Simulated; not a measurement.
# B3N6LiSr4, PBE: a self-consistent calculation at fixed positions

Program: an electronic-structure code (development build), plane waves with its own PAW datasets. The cell matches entry 8103449 of the Crystallography Open Database, at 1.002 times its volume per atom.

## Input

Lengths are in Å, energies in eV and positions fractional. Keys for the starting density, mixing and convergence are left out.

```yaml
crystal:
  lattice:
    - [-3.730292, 3.730292, 3.730292]
    - [3.730292, -3.730292, 3.730292]
    - [3.730292, 3.730292, -3.730292]
  atoms:
    - { symbol: B, position: [0.0, 0.5, 0.5] }
    - { symbol: B, position: [0.5, 0.0, 0.5] }
    - { symbol: B, position: [0.5, 0.5, 0.0] }
    - { symbol: "N", position: [0.0, 0.3179, 0.3179] }
    - { symbol: "N", position: [0.3179, 0.0, 0.3179] }
    - { symbol: "N", position: [0.0, 0.6821, 0.6821] }
    - { symbol: "N", position: [0.6821, 0.0, 0.6821] }
    - { symbol: "N", position: [0.3179, 0.3179, 0.0] }
    - { symbol: "N", position: [0.6821, 0.6821, 0.0] }
    - { symbol: Li, position: [0.0, 0.0, 0.0] }
    - { symbol: Sr, position: [0.5, 0.5, 0.5] }
    - { symbol: Sr, position: [0.5, 0.0, 0.0] }
    - { symbol: Sr, position: [0.0, 0.0, 0.5] }
    - { symbol: Sr, position: [0.0, 0.5, 0.0] }
kpoints:
  mp_grid: { grid: [4, 4, 4], shift: [0.5, 0.5, 0.5] }
magnetization:
  spin_polarized: false
scf:
  occupations: { method: fermi_dirac }
  lower_state_search: "off"
hamiltonian:
  pseudopotentials: { kind: paw }
  xc: pbe
basis:
  ecutwfc: 420
```

## Result

- Free energy: -17168.5300 eV per cell, -1226.3236 eV per atom (its zero depends on the PAW datasets)
- Energy extrapolated to zero smearing: -17168.5300 eV per cell
- Valence electrons: 82
- k-points at the start of the run: 6
- Spin: not polarised

Electrons near each atom are the smooth valence density's integral over a sphere (radii in Å: B 1.15, N 1.02, Li 1.40, Sr 1.40). The spheres may overlap, only waves up to 11 Å⁻¹ are summed, and the values aren't ionic charges.

| Atom | Electrons |
|---|---|
| B 1 | 4.32 |
| B 2 | 4.32 |
| B 3 | 4.32 |
| N 4 | 5.06 |
| N 5 | 5.06 |
| N 6 | 5.06 |
| N 7 | 5.06 |
| N 8 | 5.06 |
| N 9 | 5.06 |
| Li 10 | 2.75 |
| Sr 11 | 8.09 |
| Sr 12 | 8.09 |
| Sr 13 | 8.09 |
| Sr 14 | 8.09 |

Long-wave Fourier components of the smooth valence density, as its integral over the cell times exp(-iG·r), in electrons:

| h k l | d, Å | Re | Im |
|---|---|---|---|
| 0 0 1 | 5.275 | 1.86 | 0.00 |
| 0 1 0 | 5.275 | 1.86 | 0.00 |
| 0 1 -1 | 5.275 | 1.86 | 0.00 |
| 1 0 0 | 5.275 | 1.86 | 0.00 |
| 1 0 -1 | 5.275 | 1.86 | 0.00 |
| 1 -1 0 | 5.275 | 1.86 | 0.00 |
| 1 1 -1 | 3.730 | -5.19 | 0.00 |
| 1 -1 1 | 3.730 | -5.19 | 0.00 |
| 1 -1 -1 | 3.730 | -5.19 | 0.00 |
| 0 1 1 | 3.046 | -10.2 | 0.00 |
| 0 1 -2 | 3.046 | -10.2 | 0.00 |
| 0 2 -1 | 3.046 | -10.2 | 0.00 |
| 1 0 1 | 3.046 | -10.2 | 0.00 |
| 1 0 -2 | 3.046 | -10.2 | 0.00 |

This state isn't known to be the ground state.
